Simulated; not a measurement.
# CeO3VSc2Ga6, a composed functional: a self-consistent calculation at fixed positions

Program: an electronic-structure code (development build), plane waves with its own PAW datasets. The cell is a stack of two films. It was generated, and needn't be a real material.

## Input

Lengths are in Å, energies in eV and positions fractional. Keys for the starting density, mixing and convergence are left out.

```yaml
crystal:
  lattice:
    - [3.976483, 0.021815, 0.004991]
    - [0.021815, 3.826378, -0.142306]
    - [0.016304, -0.464854, 13.072525]
  atoms:
    - { symbol: Ce, position: [0.140009, 0.933596, 0.209413] }
    - { symbol: O, position: [0.665672, 0.44277, 0.209861] }
    - { symbol: O, position: [0.147061, 0.441112, 0.083982] }
    - { symbol: O, position: [0.661459, 0.944236, 0.074134] }
    - { symbol: V, position: [0.639073, 0.420311, 0.065539] }
    - { symbol: Sc, position: [0.804719, 0.888738, 0.40087] }
    - { symbol: Sc, position: [0.818755, 0.910793, 0.727328] }
    - { symbol: Ga, position: [0.297434, 0.403268, 0.400297] }
    - { symbol: Ga, position: [0.332472, 0.410238, 0.727847] }
    - { symbol: Ga, position: [0.819502, 0.408986, 0.559607] }
    - { symbol: Ga, position: [0.795899, 0.399264, 0.89709] }
    - { symbol: Ga, position: [0.295137, 0.908624, 0.565714] }
    - { symbol: Ga, position: [0.302883, 0.882103, 0.891161] }
kpoints:
  mp_grid: { grid: [5, 5, 2], shift: [0.5, 0.5, 0.0] }
magnetization:
  spin_polarized: false
scf:
  occupations: { method: methfessel_paxton, width: 0.2457 }
  lower_state_search: "off"
hamiltonian:
  pseudopotentials: { kind: paw }
  xc: { exchange: rpw86, correlation: pbe }
basis:
  ecutwfc: 420
```

## Result

- Free energy: -38484.3391 eV per cell, -2960.3338 eV per atom (its zero depends on the PAW datasets)
- Energy extrapolated to zero smearing: -38484.3528 eV per cell
- Valence electrons: 143
- k-points at the start of the run: 26
- Spin: not polarised

Electrons near each atom are the smooth valence density's integral over a sphere (radii in Å: Ce 1.40, O 0.95, V 1.40, Sc 1.40, Ga 1.40). The spheres may overlap, only waves up to 11 Å⁻¹ are summed, and the values aren't ionic charges.

| Atom | Electrons |
|---|---|
| Ce 1 | 9.32 |
| O 2 | 5.63 |
| O 3 | 5.70 |
| O 4 | 5.72 |
| V 5 | 13.27 |
| Sc 6 | 9.74 |
| Sc 7 | 9.74 |
| Ga 8 | 12.19 |
| Ga 9 | 12.18 |
| Ga 10 | 12.16 |
| Ga 11 | 12.23 |
| Ga 12 | 12.16 |
| Ga 13 | 11.96 |

Long-wave Fourier components of the smooth valence density, as its integral over the cell times exp(-iG·r), in electrons:

| h k l | d, Å | Re | Im |
|---|---|---|---|
| 0 0 1 | 13.046 | 0.65 | 7.50 |
| 0 0 2 | 6.523 | 9.35 | -4.69 |
| 0 0 3 | 4.349 | -7.90 | -7.10 |
| 1 0 0 | 3.976 | -5.43 | 2.11 |
| 0 1 0 | 3.819 | -12.8 | -5.46 |
| 1 0 1 | 3.807 | -2.72 | 9.20 |
| 1 0 -1 | 3.800 | -9.37 | 10.9 |
| 0 1 -1 | 3.739 | -4.17 | -4.59 |
| 0 1 1 | 3.595 | -6.78 | -0.27 |
| 0 1 -2 | 3.405 | -2.09 | -5.58 |
| 1 0 2 | 3.400 | 4.20 | 9.43 |
| 1 0 -2 | 3.390 | -8.12 | 5.50 |
| 0 0 4 | 3.261 | -15.3 | -0.40 |
| 0 1 2 | 3.196 | -7.45 | 0.47 |

This state isn't known to be the ground state.
